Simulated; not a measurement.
# P4Sc4C2HgN2S2, PBE: a self-consistent calculation at fixed positions

Program: an electronic-structure code (development build), plane waves with its own PAW datasets. The cell is a stack of two films. It was generated, and needn't be a real material.

## Input

Lengths are in Å, energies in eV and positions fractional. Keys for the starting density, mixing and convergence are left out.

```yaml
crystal:
  lattice:
    - [3.823876, 0.01858, 0.047087]
    - [-0.027989, -5.645033, 0.045373]
    - [0.161789, -0.103493, 13.051194]
  atoms:
    - { symbol: P, position: [0.028336, 0.302281, 0.052795] }
    - { symbol: P, position: [0.556513, 0.806031, 0.191655] }
    - { symbol: P, position: [0.019883, 0.292272, 0.309297] }
    - { symbol: P, position: [0.589258, 0.782257, 0.417191] }
    - { symbol: Sc, position: [0.060825, 0.77283, 0.056172] }
    - { symbol: Sc, position: [0.562324, 0.286134, 0.182861] }
    - { symbol: Sc, position: [0.07384, 0.783228, 0.298694] }
    - { symbol: Sc, position: [0.559414, 0.309764, 0.416794] }
    - { symbol: C, position: [0.779649, 0.839774, 0.790386] }
    - { symbol: C, position: [0.285004, 0.292182, 0.78696] }
    - { symbol: Hg, position: [0.752102, 0.017484, 0.55868] }
    - { symbol: "N", position: [0.746696, 0.888222, 0.88462] }
    - { symbol: "N", position: [0.295174, 0.196535, 0.701556] }
    - { symbol: S, position: [0.777362, 0.722374, 0.675096] }
    - { symbol: S, position: [0.289533, 0.417526, 0.904297] }
kpoints:
  mp_grid: { grid: [5, 3, 2], shift: [0.0, 0.5, 0.0] }
magnetization:
  spin_polarized: false
scf:
  occupations: { method: fermi_dirac }
  lower_state_search: "off"
hamiltonian:
  pseudopotentials: { kind: paw }
  xc: pbe
basis:
  ecutwfc: 420
```

## Result

- Free energy: -28455.4181 eV per cell, -1897.0279 eV per atom (its zero depends on the PAW datasets)
- Energy extrapolated to zero smearing: -28455.3428 eV per cell
- Valence electrons: 114
- k-points at the start of the run: 16
- Spin: not polarised

Electrons near each atom are the smooth valence density's integral over a sphere (radii in Å: P 1.39, Sc 1.40, C 1.06, Hg 1.40, N 1.02, S 1.32). The spheres may overlap, only waves up to 11 Å⁻¹ are summed, and the values aren't ionic charges.

| Atom | Electrons |
|---|---|
| P 1 | 4.61 |
| P 2 | 4.87 |
| P 3 | 4.93 |
| P 4 | 4.75 |
| Sc 5 | 9.44 |
| Sc 6 | 9.77 |
| Sc 7 | 10.02 |
| Sc 8 | 9.89 |
| C 9 | 4.47 |
| C 10 | 4.49 |
| Hg 11 | 18.88 |
| N 12 | 5.06 |
| N 13 | 5.05 |
| S 14 | 5.80 |
| S 15 | 5.62 |

Long-wave Fourier components of the smooth valence density, as its integral over the cell times exp(-iG·r), in electrons:

| h k l | d, Å | Re | Im |
|---|---|---|---|
| 0 0 1 | 13.047 | -9.72 | -10.7 |
| 0 0 2 | 6.524 | -0.40 | -4.65 |
| 0 1 0 | 5.644 | 15.7 | -0.71 |
| 0 1 1 | 5.211 | -14.2 | 15.0 |
| 0 1 -1 | 5.150 | -14.8 | -2.09 |
| 0 0 3 | 4.349 | -2.65 | 2.89 |
| 0 1 2 | 4.303 | 7.67 | -11.5 |
| 0 1 -2 | 4.235 | 8.04 | 11.1 |
| 1 0 0 | 3.823 | -1.18 | 16.2 |
| 1 0 1 | 3.693 | 4.57 | -17.4 |
| 1 0 -1 | 3.644 | 13.3 | -17.4 |
| 0 1 3 | 3.472 | -9.18 | 23.5 |
| 0 1 -3 | 3.418 | -2.66 | -3.15 |
| 1 0 2 | 3.335 | 9.53 | 8.53 |

This state isn't known to be the ground state.
